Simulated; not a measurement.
# K2O6LaOs, r2SCAN: a self-consistent calculation at fixed positions

Program: an electronic-structure code (development build), plane waves with its own PAW datasets. The cell is a known structure type with other elements put in, then strained and with its atoms displaced. It was generated, and needn't be a real material.

## Input

Lengths are in Å, energies in eV and positions fractional. Keys for the starting density, mixing and convergence are left out.

```yaml
crystal:
  lattice:
    - [-0.050308, 4.28424, 4.309657]
    - [3.971897, 0.123403, 4.135946]
    - [4.175633, 4.314265, -0.080333]
  atoms:
    - { symbol: K, position: [0.271545, 0.218637, 0.211836] }
    - { symbol: K, position: [0.751779, 0.763701, 0.734498] }
    - { symbol: O, position: [0.765769, 0.224895, 0.21571] }
    - { symbol: O, position: [0.203134, 0.794453, 0.236851] }
    - { symbol: O, position: [0.214106, 0.769192, 0.771305] }
    - { symbol: O, position: [0.766043, 0.233222, 0.763914] }
    - { symbol: O, position: [0.161294, 0.215949, 0.817395] }
    - { symbol: O, position: [0.728042, 0.815116, 0.214397] }
    - { symbol: La, position: [0.502916, 0.485512, 0.514551] }
    - { symbol: Os, position: [0.991794, 0.992297, 0.012537] }
kpoints:
  mp_grid: { grid: [4, 4, 4], shift: [0.5, 0.5, 0.5] }
magnetization:
  spin_polarized: false
scf:
  occupations: { method: fermi_dirac }
  lower_state_search: "off"
hamiltonian:
  pseudopotentials: { kind: paw }
  xc: r2scan
total_charge: -2
basis:
  ecutwfc: 500
```

## Result

- Free energy: -24142.8535 eV per cell, -2414.2854 eV per atom (its zero depends on the PAW datasets)
- Energy extrapolated to zero smearing: -24142.7501 eV per cell
- Valence electrons: 83
- k-points at the start of the run: 32
- Spin: not polarised

Electrons near each atom are the smooth valence density's integral over a sphere (radii in Å: K 1.40, O 0.95, La 1.40, Os 1.40). The spheres may overlap, only waves up to 11 Å⁻¹ are summed, and the values aren't ionic charges.

| Atom | Electrons |
|---|---|
| K 1 | 7.96 |
| K 2 | 7.92 |
| O 3 | 5.92 |
| O 4 | 5.83 |
| O 5 | 5.84 |
| O 6 | 5.81 |
| O 7 | 6.00 |
| O 8 | 5.81 |
| La 9 | 8.61 |
| Os 10 | 16.98 |

Long-wave Fourier components of the smooth valence density, as its integral over the cell times exp(-iG·r), in electrons:

| h k l | d, Å | Re | Im |
|---|---|---|---|
| 0 0 1 | 4.970 | 12.5 | -0.48 |
| 1 0 0 | 4.918 | 10.4 | 1.99 |
| 1 1 1 | 4.840 | 7.89 | 0.73 |
| 0 1 0 | 4.653 | 14.0 | -0.36 |
| 1 1 0 | 4.256 | 17.6 | 0.58 |
| 1 0 1 | 4.234 | 15.7 | 0.52 |
| 0 1 1 | 4.091 | 16.2 | -6.70 |
| 1 0 -1 | 3.044 | 16.1 | -3.71 |
| 2 1 1 | 3.038 | 16.0 | -2.00 |
| 1 1 2 | 2.999 | 13.7 | 1.13 |
| 0 1 -1 | 2.967 | 15.5 | 1.30 |
| 1 -1 0 | 2.888 | 13.1 | 0.29 |
| 1 2 1 | 2.863 | 13.8 | 0.49 |
| 2 1 0 | 2.609 | 2.88 | -1.69 |

This state isn't known to be the ground state.
